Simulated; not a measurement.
# NiSi2P4, PBE: a self-consistent calculation at fixed positions

Program: an electronic-structure code (development build), plane waves with its own PAW datasets. The cell is a crystal's, with a point defect. It was generated, and needn't be a real material.

## Input

Lengths are in Å, energies in eV and positions fractional. Keys for the starting density, mixing and convergence are left out.

```yaml
crystal:
  lattice:
    - [0.017932, 5.267946, 0.036111]
    - [5.341585, 0.017932, -0.04512]
    - [2.725011, 2.606721, -5.33591]
  atoms:
    - { symbol: Ni, position: [0.996589, 0.012512, 0.953027] }
    - { symbol: Si, position: [0.552211, 0.482871, 0.003383] }
    - { symbol: P, position: [0.694649, 0.143279, 0.220369] }
    - { symbol: P, position: [0.891278, 0.862477, 0.753316] }
    - { symbol: P, position: [0.105114, 0.61386, 0.22181] }
    - { symbol: P, position: [0.360407, 0.38643, 0.796272] }
    - { symbol: Si, position: [0.259657, 0.756713, 0.500677] }
kpoints:
  mp_grid: { grid: [4, 4, 4], shift: [0.0, 0.5, 0.5] }
magnetization:
  spin_polarized: false
scf:
  occupations: { method: fermi_dirac }
  lower_state_search: "off"
hamiltonian:
  pseudopotentials: { kind: paw }
  xc: pbe
basis:
  ecutwfc: 420
```

## Result

- Free energy: -10132.4551 eV per cell, -1447.4936 eV per atom (its zero depends on the PAW datasets)
- Energy extrapolated to zero smearing: -10132.3907 eV per cell
- Valence electrons: 46
- k-points at the start of the run: 32
- Spin: not polarised

Electrons near each atom are the smooth valence density's integral over a sphere (radii in Å: Ni 1.38, Si 1.40, P 1.39). The spheres may overlap, only waves up to 11 Å⁻¹ are summed, and the values aren't ionic charges.

| Atom | Electrons |
|---|---|
| Ni 1 | 18.03 |
| Si 2 | 3.79 |
| P 3 | 4.60 |
| P 4 | 4.91 |
| P 5 | 4.17 |
| P 6 | 4.53 |
| Si 7 | 3.26 |

Long-wave Fourier components of the smooth valence density, as its integral over the cell times exp(-iG·r), in electrons:

| h k l | d, Å | Re | Im |
|---|---|---|---|
| 0 0 1 | 5.330 | 18.0 | 4.70 |
| 0 1 1 | 4.808 | 11.5 | 0.44 |
| 1 0 0 | 4.748 | 15.4 | -0.52 |
| 0 1 0 | 4.743 | 12.9 | 0.69 |
| 1 0 1 | 4.697 | 14.2 | 6.62 |
| 1 1 1 | 3.763 | 14.1 | 4.11 |
| 1 -1 0 | 3.737 | 14.7 | 1.40 |
| 1 -1 -1 | 3.092 | 15.0 | -10.1 |
| 1 1 2 | 3.078 | 13.5 | -0.19 |
| 1 1 0 | 3.071 | 16.5 | 5.95 |
| 1 -1 1 | 3.030 | 15.1 | 11.8 |
| 0 1 2 | 2.982 | 11.5 | 6.69 |
| 1 0 -1 | 2.965 | 11.1 | -2.19 |
| 0 1 -1 | 2.936 | 11.7 | -6.31 |

This state isn't known to be the ground state.
